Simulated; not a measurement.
# BPd3, PBE: a self-consistent calculation at fixed positions

Program: an electronic-structure code (development build), plane waves with its own PAW datasets. The cell is a crystal's, with a point defect. It was generated, and needn't be a real material.

## Input

Lengths are in Å, energies in eV and positions fractional. Keys for the starting density, mixing and convergence are left out.

```yaml
crystal:
  lattice:
    - [4.305311, 0.161722, 0.047176]
    - [0.161722, 4.099343, -0.033984]
    - [0.047176, -0.033984, 4.2269]
  atoms:
    - { symbol: B, position: [0.5306, 0.517761, 0.528711] }
    - { symbol: Pd, position: [0.962772, 0.509334, 0.514267], spin: 1, spin_axis: [0.88709, -0.15715, 0.43402] }
    - { symbol: Pd, position: [0.548507, 0.025624, 0.531195], spin: 1, spin_axis: [-0.15275, -0.97795, -0.14243] }
    - { symbol: Pd, position: [0.478209, 0.515931, 0.00812], spin: 1, spin_axis: [-0.3921, -0.50998, 0.76562] }
kpoints:
  mp_grid: { grid: [4, 5, 4], shift: [0.0, 0.5, 0.5] }
magnetization:
  noncollinear: true
  spin_orbit: false
scf:
  occupations: { method: methfessel_paxton, width: 0.0602 }
hamiltonian:
  pseudopotentials: { kind: paw }
  xc: pbe
basis:
  ecutwfc: 420
```

## Result

- Free energy: -21073.3200 eV per cell, -5268.3300 eV per atom (its zero depends on the PAW datasets)
- Energy extrapolated to zero smearing: -21073.3200 eV per cell
- Valence electrons: 57
- k-points at the start of the run: 80
- Spin: spinor wavefunctions, with every site's spin moment under 0.01 μB

Electrons near each atom are the smooth valence density's integral over a sphere (radii in Å: B 1.15, Pd 1.40). The spheres may overlap, only waves up to 11 Å⁻¹ are summed, and the values aren't ionic charges.

| Atom | Electrons |
|---|---|
| B 1 | 3.51 |
| Pd 2 | 17.38 |
| Pd 3 | 17.42 |
| Pd 4 | 17.28 |

Long-wave Fourier components of the smooth valence density, as its integral over the cell times exp(-iG·r), in electrons:

| h k l | d, Å | Re | Im |
|---|---|---|---|
| 1 0 0 | 4.295 | -15.9 | 6.13 |
| 0 0 1 | 4.226 | -15.8 | 3.70 |
| 0 1 0 | 4.090 | -16.0 | 0.17 |
| 1 1 0 | 3.083 | -9.05 | 3.19 |
| 1 0 1 | 3.047 | -11.7 | -8.93 |
| 1 0 -1 | 2.978 | -9.45 | -7.13 |
| 0 1 -1 | 2.965 | -10.2 | 0.65 |
| 0 1 1 | 2.913 | -9.39 | 3.60 |
| 1 -1 0 | 2.854 | -9.59 | 0.77 |
| 1 1 1 | 2.494 | 26.5 | -4.81 |
| 1 1 -1 | 2.487 | 27.7 | 0.96 |
| 1 -1 1 | 2.396 | 26.4 | 0.83 |
| 1 -1 -1 | 2.335 | 25.5 | 6.45 |
| 2 0 0 | 2.147 | 22.5 | 1.03 |

This state isn't known to be the ground state.
